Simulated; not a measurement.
# H, a composed functional: a self-consistent calculation at fixed positions

Program: an electronic-structure code (development build), plane waves with its own PAW datasets. The system is an isolated atom, molecule or cluster in a periodic box.

## Input

Lengths are in Å, energies in eV and positions fractional. Keys for the starting density, mixing and convergence are left out.

```yaml
crystal:
  lattice:
    - [10.503535, 0.0, 0.0]
    - [0.0, 9.624895, 0.0]
    - [0.0, 0.0, 11.33425]
  atoms:
    - { symbol: H, position: [0.036417, 0.277634, 0.218183] }
kpoints:
  mp_grid: { grid: [1, 1, 1], shift: [0.0, 0.0, 0.0] }
magnetization:
  spin_polarized: false
scf:
  occupations: { method: fermi_dirac }
  lower_state_search: "off"
hamiltonian:
  pseudopotentials: { kind: paw }
  xc: { exchange: { rpw86: 0.65, pbe: 0.35 }, correlation: lyp }
basis:
  ecutwfc: 420
```

## Result

- Free energy: -12.7668 eV per cell, -12.7668 eV per atom (its zero depends on the PAW datasets)
- Energy extrapolated to zero smearing: -12.6975 eV per cell
- Valence electrons: 1
- k-points at the start of the run: 1
- Spin: not polarised

Electrons near each atom are the smooth valence density's integral over a sphere (radii in Å: H 0.66). The spheres may overlap, only waves up to 11 Å⁻¹ are summed, and the values aren't ionic charges.

| Atom | Electrons |
|---|---|
| H 1 | 0.42 |

Long-wave Fourier components of the smooth valence density, as its integral over the cell times exp(-iG·r), in electrons:

| h k l | d, Å | Re | Im |
|---|---|---|---|
| 0 0 1 | 11.334 | 0.19 | -0.93 |
| 1 0 0 | 10.504 | 0.92 | -0.21 |
| 0 1 0 | 9.625 | -0.16 | -0.92 |
| 1 0 1 | 7.704 | -0.03 | -0.89 |
| 1 0 -1 | 7.704 | 0.37 | 0.81 |
| 0 1 1 | 7.337 | -0.89 | -0.02 |
| 0 1 -1 | 7.337 | 0.82 | -0.32 |
| 1 1 0 | 7.096 | -0.34 | -0.81 |
| 1 -1 0 | 7.096 | 0.05 | 0.88 |
| 1 1 1 | 6.015 | -0.82 | 0.17 |
| 1 1 -1 | 6.015 | 0.69 | -0.47 |
| 1 -1 1 | 6.015 | 0.83 | 0.12 |
| 1 -1 -1 | 6.015 | -0.81 | 0.21 |
| 0 0 2 | 5.667 | -0.76 | -0.32 |

This state isn't known to be the ground state.
